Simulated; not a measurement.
# SnNi2Mn, a composed functional: a self-consistent calculation at fixed positions

Program: an electronic-structure code (development build), plane waves with its own PAW datasets. The cell is a known structure type with other elements put in, then strained and with its atoms displaced. It was generated, and needn't be a real material.

## Input

Lengths are in Å, energies in eV and positions fractional. Keys for the starting density, mixing and convergence are left out.

```yaml
crystal:
  lattice:
    - [0.024058, 3.005035, 2.951276]
    - [2.927876, 0.082134, 2.893201]
    - [2.967176, 2.98626, 0.042834]
  atoms:
    - { symbol: Sn, position: [0.994235, 0.079895, 0.033637] }
    - { symbol: Ni, position: [0.160927, 0.253665, 0.304889] }
    - { symbol: Ni, position: [0.672318, 0.801678, 0.734893] }
    - { symbol: Mn, position: [0.498744, 0.466271, 0.480792] }
kpoints:
  mp_grid: { grid: [5, 5, 5], shift: [0.5, 0.5, 0.5] }
magnetization:
  spin_polarized: false
scf:
  occupations: { method: fermi_dirac }
  lower_state_search: "off"
hamiltonian:
  pseudopotentials: { kind: paw }
  xc: { exchange: r2scan, correlation: pbe }
basis:
  ecutwfc: 500
```

## Result

- Free energy: -21627.8959 eV per cell, -5406.9740 eV per atom (its zero depends on the PAW datasets)
- Energy extrapolated to zero smearing: -21627.7891 eV per cell
- Valence electrons: 65
- k-points at the start of the run: 63
- Spin: not polarised

Electrons near each atom are the smooth valence density's integral over a sphere (radii in Å: Sn 1.40, Ni 1.38, Mn 1.40). The spheres may overlap, only waves up to 11 Å⁻¹ are summed, and the values aren't ionic charges.

| Atom | Electrons |
|---|---|
| Sn 1 | 12.98 |
| Ni 2 | 18.29 |
| Ni 3 | 18.26 |
| Mn 4 | 14.96 |

Long-wave Fourier components of the smooth valence density, as its integral over the cell times exp(-iG·r), in electrons:

| h k l | d, Å | Re | Im |
|---|---|---|---|
| 1 1 1 | 3.440 | -2.63 | -9.30 |
| 1 0 0 | 3.404 | -1.30 | 0.76 |
| 0 0 1 | 3.374 | -8.56 | -2.46 |
| 0 1 0 | 3.314 | 1.18 | -7.38 |
| 1 0 1 | 2.953 | -6.39 | -10.5 |
| 0 1 1 | 2.935 | -10.1 | 6.13 |
| 1 1 0 | 2.900 | -7.77 | -10.4 |
| 2 1 1 | 2.106 | 27.8 | 14.3 |
| 1 1 2 | 2.104 | 31.6 | 1.34 |
| 1 0 -1 | 2.069 | 29.5 | 13.1 |
| 1 -1 0 | 2.059 | 28.5 | 14.9 |
| 1 2 1 | 2.057 | 29.8 | 0.17 |
| 0 1 -1 | 2.034 | 32.5 | -1.80 |
| 2 1 2 | 1.804 | -6.36 | -8.84 |

This state isn't known to be the ground state.
